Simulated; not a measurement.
# PdF5Re, PBEsol: a self-consistent calculation at fixed positions

Program: an electronic-structure code (development build), plane waves with its own PAW datasets. The cell is a known structure type with other elements put in, at an estimated volume. It was generated, and needn't be a real material.

## Input

Lengths are in Å, energies in eV and positions fractional. Keys for the starting density, mixing and convergence are left out.

```yaml
crystal:
  lattice:
    - [5.467742, 0.0, 0.0]
    - [0.031754, 4.917511, 0.0]
    - [-0.558231, -1.103484, 3.44612]
  atoms:
    - { symbol: Pd, position: [0.0, 0.0, 0.0] }
    - { symbol: F, position: [0.1389, 0.2717, 0.8031] }
    - { symbol: F, position: [0.8611, 0.7283, 0.1969] }
    - { symbol: F, position: [0.5, 0.5, 0.5] }
    - { symbol: F, position: [0.686, 0.1416, 0.8871] }
    - { symbol: F, position: [0.314, 0.8584, 0.1129] }
    - { symbol: Re, position: [0.5, 0.5, 0.0] }
kpoints:
  mp_grid: { grid: [4, 4, 5], shift: [0.5, 0.5, 0.5] }
magnetization:
  spin_polarized: false
scf:
  occupations: { method: fermi_dirac }
  lower_state_search: "off"
hamiltonian:
  pseudopotentials: { kind: paw }
  xc: pbesol
basis:
  ecutwfc: 420
```

## Result

- Free energy: -21640.0064 eV per cell, -3091.4295 eV per atom (its zero depends on the PAW datasets)
- Energy extrapolated to zero smearing: -21639.9443 eV per cell
- Valence electrons: 68
- k-points at the start of the run: 40
- Spin: not polarised

Electrons near each atom are the smooth valence density's integral over a sphere (radii in Å: Pd 1.40, F 0.96, Re 1.40). The spheres may overlap, only waves up to 11 Å⁻¹ are summed, and the values aren't ionic charges.

| Atom | Electrons |
|---|---|
| Pd 1 | 18.00 |
| F 2 | 6.71 |
| F 3 | 6.71 |
| F 4 | 6.92 |
| F 5 | 6.78 |
| F 6 | 6.78 |
| Re 7 | 14.29 |

Long-wave Fourier components of the smooth valence density, as its integral over the cell times exp(-iG·r), in electrons:

| h k l | d, Å | Re | Im |
|---|---|---|---|
| 1 0 0 | 5.399 | 0.34 | 0.00 |
| 0 1 0 | 4.683 | 3.49 | 0.00 |
| 1 -1 0 | 3.614 | 25.0 | 0.00 |
| 1 1 0 | 3.466 | 23.2 | 0.00 |
| 0 0 1 | 3.446 | 28.7 | 0.00 |
| 0 1 -1 | 3.297 | -2.41 | 0.00 |
| 1 0 -1 | 3.138 | 6.45 | 0.00 |
| 1 1 -1 | 2.979 | 16.0 | 0.00 |
| 1 0 1 | 2.717 | 8.67 | 0.00 |
| 2 0 0 | 2.700 | 14.3 | 0.00 |
| 1 -1 1 | 2.673 | -1.31 | 0.00 |
| 0 1 1 | 2.443 | 25.4 | 0.00 |
| 2 -1 0 | 2.383 | 9.06 | 0.00 |
| 1 -1 -1 | 2.347 | 13.8 | 0.00 |

This state isn't known to be the ground state.
